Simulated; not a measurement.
# Sb4As2S4, r2SCAN with spin-orbit coupling: a self-consistent calculation at fixed positions

Program: an electronic-structure code (development build), plane waves with its own PAW datasets. The cell is strained, with displaced atoms. It was generated, and needn't be a real material.

## Input

Lengths are in Å, energies in eV and positions fractional. Keys for the starting density, mixing and convergence are left out.

```yaml
crystal:
  lattice:
    - [-0.008602, 4.111685, -0.003119]
    - [5.576332, -2.067521, 0.000777]
    - [-0.051545, 2.064845, -11.694847]
  atoms:
    - { symbol: Sb, position: [0.911497, 0.734983, 0.821673] }
    - { symbol: Sb, position: [0.937121, 0.265693, 0.14845] }
    - { symbol: Sb, position: [0.820989, 0.273031, 0.581811] }
    - { symbol: Sb, position: [0.11895, 0.746349, 0.391478] }
    - { symbol: As, position: [0.490013, 0.775453, 0.956322] }
    - { symbol: As, position: [0.560978, 0.221599, 0.991042] }
    - { symbol: S, position: [0.182769, 0.130209, 0.767588] }
    - { symbol: S, position: [0.815781, 0.821713, 0.243984] }
    - { symbol: S, position: [0.606792, 0.779894, 0.598028] }
    - { symbol: S, position: [0.341872, 0.19571, 0.399541] }
kpoints:
  mp_grid: { grid: [5, 3, 2], shift: [0.0, 0.0, 0.5] }
magnetization:
  noncollinear: true
  spin_orbit: true
scf:
  occupations: { method: fermi_dirac, width: 0.0117 }
hamiltonian:
  pseudopotentials: { kind: paw_fr }
  xc: r2scan
basis:
  ecutwfc: 500
```

## Result

- Free energy: -39296.6737 eV per cell, -3929.6674 eV per atom (its zero depends on the PAW datasets)
- Energy extrapolated to zero smearing: -39296.6737 eV per cell
- Valence electrons: 114
- k-points at the start of the run: 15
- Spin: spinor wavefunctions, with every site's spin moment under 0.01 μB

Electrons near each atom are the smooth valence density's integral over a sphere (radii in Å: Sb 1.40, As 1.40, S 1.32). The spheres may overlap, only waves up to 11 Å⁻¹ are summed, and the values aren't ionic charges.

| Atom | Electrons |
|---|---|
| Sb 1 | 13.34 |
| Sb 2 | 12.90 |
| Sb 3 | 12.67 |
| Sb 4 | 12.88 |
| As 5 | 14.26 |
| As 6 | 13.89 |
| S 7 | 5.29 |
| S 8 | 5.22 |
| S 9 | 5.11 |
| S 10 | 5.18 |

Long-wave Fourier components of the smooth valence density, as its integral over the cell times exp(-iG·r), in electrons:

| h k l | d, Å | Re | Im |
|---|---|---|---|
| 0 0 1 | 11.693 | 11.3 | 4.09 |
| 0 0 2 | 5.847 | 15.5 | 8.49 |
| 0 1 0 | 5.572 | 7.70 | 1.29 |
| 0 1 -1 | 5.038 | 10.7 | -2.40 |
| 0 1 1 | 5.022 | -4.31 | -1.04 |
| 0 1 -2 | 4.041 | 35.2 | -12.3 |
| 0 1 2 | 4.026 | -34.7 | -5.36 |
| 0 0 3 | 3.898 | 4.02 | 5.93 |
| 1 -1 1 | 3.813 | 7.04 | 11.4 |
| 1 -1 0 | 3.809 | -15.2 | -3.68 |
| 1 0 1 | 3.801 | -25.1 | -0.41 |
| 1 0 0 | 3.801 | 6.65 | 14.5 |
| 1 -1 2 | 3.465 | 4.69 | 12.1 |
| 1 -1 -1 | 3.457 | -2.63 | -0.92 |

This state isn't known to be the ground state.
